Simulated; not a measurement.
# ZnW, PBE: a self-consistent calculation at fixed positions

Program: an electronic-structure code (development build), plane waves with its own PAW datasets. The cell is a known structure type with other elements put in, then strained and with its atoms displaced. It was generated, and needn't be a real material.

## Input

Lengths are in Å, energies in eV and positions fractional. Keys for the starting density, mixing and convergence are left out.

```yaml
crystal:
  lattice:
    - [0.005235, 2.634196, 2.584885]
    - [2.630467, -0.00582, 2.59594]
    - [2.621421, 2.636205, 0.003226]
  atoms:
    - { symbol: Zn, position: [0.23774, 0.212096, 0.28532] }
    - { symbol: W, position: [0.977048, 0.006186, 0.001344] }
kpoints:
  mp_grid: { grid: [6, 6, 6], shift: [0.5, 0.0, 0.0] }
magnetization:
  spin_polarized: false
scf:
  occupations: { method: fermi_dirac }
  lower_state_search: "off"
hamiltonian:
  pseudopotentials: { kind: paw }
  xc: pbe
basis:
  ecutwfc: 420
```

## Result

- Free energy: -13698.1014 eV per cell, -6849.0507 eV per atom (its zero depends on the PAW datasets)
- Energy extrapolated to zero smearing: -13698.0826 eV per cell
- Valence electrons: 26
- k-points at the start of the run: 108
- Spin: not polarised

Electrons near each atom are the smooth valence density's integral over a sphere (radii in Å: Zn 1.40, W 1.40). The spheres may overlap, only waves up to 11 Å⁻¹ are summed, and the values aren't ionic charges.

| Atom | Electrons |
|---|---|
| Zn 1 | 12.64 |
| W 2 | 12.60 |

Long-wave Fourier components of the smooth valence density, as its integral over the cell times exp(-iG·r), in electrons:

| h k l | d, Å | Re | Im |
|---|---|---|---|
| 0 1 0 | 3.031 | 9.34 | -8.49 |
| 1 1 1 | 3.022 | 6.48 | 9.09 |
| 0 0 1 | 3.017 | 5.41 | -8.26 |
| 1 0 0 | 3.014 | 7.86 | -7.33 |
| 1 0 1 | 2.638 | -1.53 | 1.97 |
| 0 1 1 | 2.623 | -1.58 | -0.42 |
| 1 1 0 | 2.589 | -1.27 | -1.74 |
| 1 -1 0 | 1.861 | 9.20 | -0.33 |
| 1 1 2 | 1.859 | 9.18 | -0.46 |
| 0 1 -1 | 1.851 | 8.62 | 2.50 |
| 1 2 1 | 1.848 | 8.93 | 2.11 |
| 2 1 1 | 1.845 | 8.99 | 1.78 |
| 1 0 -1 | 1.838 | 8.79 | 2.21 |
| 1 -1 1 | 1.590 | 0.30 | -4.22 |

This state isn't known to be the ground state.
